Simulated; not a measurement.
# Li2AgAl, PBE: a self-consistent calculation at fixed positions

Program: an electronic-structure code (development build), plane waves with its own PAW datasets. The cell matches entry 1509206 of the Crystallography Open Database, at 1.017 times its volume per atom.

## Input

Lengths are in Å, energies in eV and positions fractional. Keys for the starting density, mixing and convergence are left out.

```yaml
crystal:
  lattice:
    - [0.0, 3.193152, 3.193152]
    - [3.193152, 0.0, 3.193152]
    - [3.193152, 3.193152, 0.0]
  atoms:
    - { symbol: Li, position: [0.5, 0.5, 0.5] }
    - { symbol: Ag, position: [0.75, 0.75, 0.75] }
    - { symbol: Al, position: [0.0, 0.0, 0.0] }
    - { symbol: Li, position: [0.25, 0.25, 0.25] }
kpoints:
  mp_grid: { grid: [5, 5, 5], shift: [0.0, 0.0, 0.0] }
magnetization:
  spin_polarized: false
scf:
  occupations: { method: fermi_dirac }
  lower_state_search: "off"
hamiltonian:
  pseudopotentials: { kind: paw }
  xc: pbe
basis:
  ecutwfc: 420
```

## Result

- Free energy: -8538.4406 eV per cell, -2134.6101 eV per atom (its zero depends on the PAW datasets)
- Energy extrapolated to zero smearing: -8538.4119 eV per cell
- Valence electrons: 28
- k-points at the start of the run: 10
- Spin: not polarised

Electrons near each atom are the smooth valence density's integral over a sphere (radii in Å: Li 1.40, Ag 1.40, Al 1.40). The spheres may overlap, only waves up to 11 Å⁻¹ are summed, and the values aren't ionic charges.

| Atom | Electrons |
|---|---|
| Li 1 | 2.76 |
| Ag 2 | 18.12 |
| Al 3 | 1.95 |
| Li 4 | 2.75 |

Long-wave Fourier components of the smooth valence density, as the integral over the cell of the density times exp(-iG·r), in electrons:

| h k l | d, Å | Re | Im |
|---|---|---|---|
| 0 0 1 | 3.687 | -1.12 | 12.3 |
| 0 1 0 | 3.687 | -1.12 | 12.3 |
| 1 0 0 | 3.687 | -1.12 | 12.3 |
| 1 1 1 | 3.687 | -1.12 | -12.3 |
| 0 1 1 | 3.193 | -12.5 | 0.00 |
| 1 0 1 | 3.193 | -12.5 | 0.00 |
| 1 1 0 | 3.193 | -12.5 | 0.00 |
| 1 2 1 | 2.258 | 12.8 | 0.00 |
| 2 1 1 | 2.258 | 12.8 | 0.00 |
| 0 1 -1 | 2.258 | 12.8 | 0.00 |
| 1 0 -1 | 2.258 | 12.8 | 0.00 |
| 1 1 2 | 2.258 | 12.8 | 0.00 |
| 1 -1 0 | 2.258 | 12.8 | 0.00 |
| 0 1 2 | 1.925 | -1.60 | -6.40 |

This state isn't known to be the ground state.
